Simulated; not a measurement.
# Mg3Gd3Au3, r2SCAN: a self-consistent calculation at fixed positions

Program: an electronic-structure code (development build), plane waves with its own PAW datasets. The cell is a crystal's, with a point defect. It was generated, and needn't be a real material.

## Input

Lengths are in Å, energies in eV and positions fractional. Keys for the starting density, mixing and convergence are left out.

```yaml
crystal:
  lattice:
    - [3.728624, 6.466716, -0.013473]
    - [-3.841978, 6.532161, 0.029812]
    - [-0.023621, 0.005147, 4.067106]
  atoms:
    - { symbol: Mg, position: [0.757986, 0.244121, 0.512543] }
    - { symbol: Gd, position: [0.239276, 0.996227, 0.505553] }
    - { symbol: Mg, position: [0.994041, 0.760224, 0.50051] }
    - { symbol: Au, position: [0.001608, 0.992966, 0.98343] }
    - { symbol: Au, position: [0.338945, 0.326224, 0.515051] }
    - { symbol: Au, position: [0.670989, 0.662591, 0.497619] }
    - { symbol: Mg, position: [0.40201, 0.59683, 0.997662] }
    - { symbol: Gd, position: [0.587558, 0.989452, 0.997466] }
    - { symbol: Gd, position: [4.7e-05, 0.411633, 0.996618] }
kpoints:
  mp_grid: { grid: [3, 3, 5], shift: [0.5, 0.0, 0.5] }
magnetization:
  spin_polarized: false
scf:
  occupations: { method: fermi_dirac }
  lower_state_search: standard
hamiltonian:
  pseudopotentials: { kind: paw }
  xc: r2scan
basis:
  ecutwfc: 500
```

## Result

- Free energy: -73289.5426 eV per cell, -8143.2825 eV per atom (its zero depends on the PAW datasets)
- Energy extrapolated to zero smearing: -73289.3494 eV per cell
- Valence electrons: 141
- k-points at the start of the run: 23
- Spin: not polarised

Electrons near each atom are the smooth valence density's integral over a sphere (radii in Å: Mg 1.40, Gd 1.40, Au 1.40). The spheres may overlap, only waves up to 11 Å⁻¹ are summed, and the values aren't ionic charges.

| Atom | Electrons |
|---|---|
| Mg 1 | 9.03 |
| Gd 2 | 16.11 |
| Mg 3 | 9.07 |
| Au 4 | 18.14 |
| Au 5 | 17.96 |
| Au 6 | 17.98 |
| Mg 7 | 8.81 |
| Gd 8 | 15.89 |
| Gd 9 | 15.88 |

Long-wave Fourier components of the smooth valence density, as the integral over the cell of the density times exp(-iG·r), in electrons:

| h k l | d, Å | Re | Im |
|---|---|---|---|
| 0 1 0 | 6.591 | 11.8 | -1.54 |
| 1 1 0 | 6.499 | -7.58 | -7.09 |
| 1 0 0 | 6.492 | 5.36 | -2.93 |
| 0 0 1 | 4.067 | -9.60 | 4.40 |
| 1 2 0 | 3.788 | 23.3 | 3.33 |
| 1 -1 0 | 3.785 | 17.2 | -1.02 |
| 2 1 0 | 3.732 | 19.2 | -8.54 |
| 0 1 1 | 3.478 | 10.9 | 0.81 |
| 1 0 -1 | 3.460 | 12.1 | 4.19 |
| 1 1 1 | 3.451 | 3.83 | 5.31 |
| 0 1 -1 | 3.444 | 7.11 | -1.63 |
| 1 1 -1 | 3.444 | 5.55 | 2.89 |
| 1 0 1 | 3.433 | 14.0 | 5.92 |
| 0 2 0 | 3.295 | 15.0 | 5.89 |

This state isn't known to be the ground state. Spin polarisation was switched off, and a magnetic state may lie much lower.
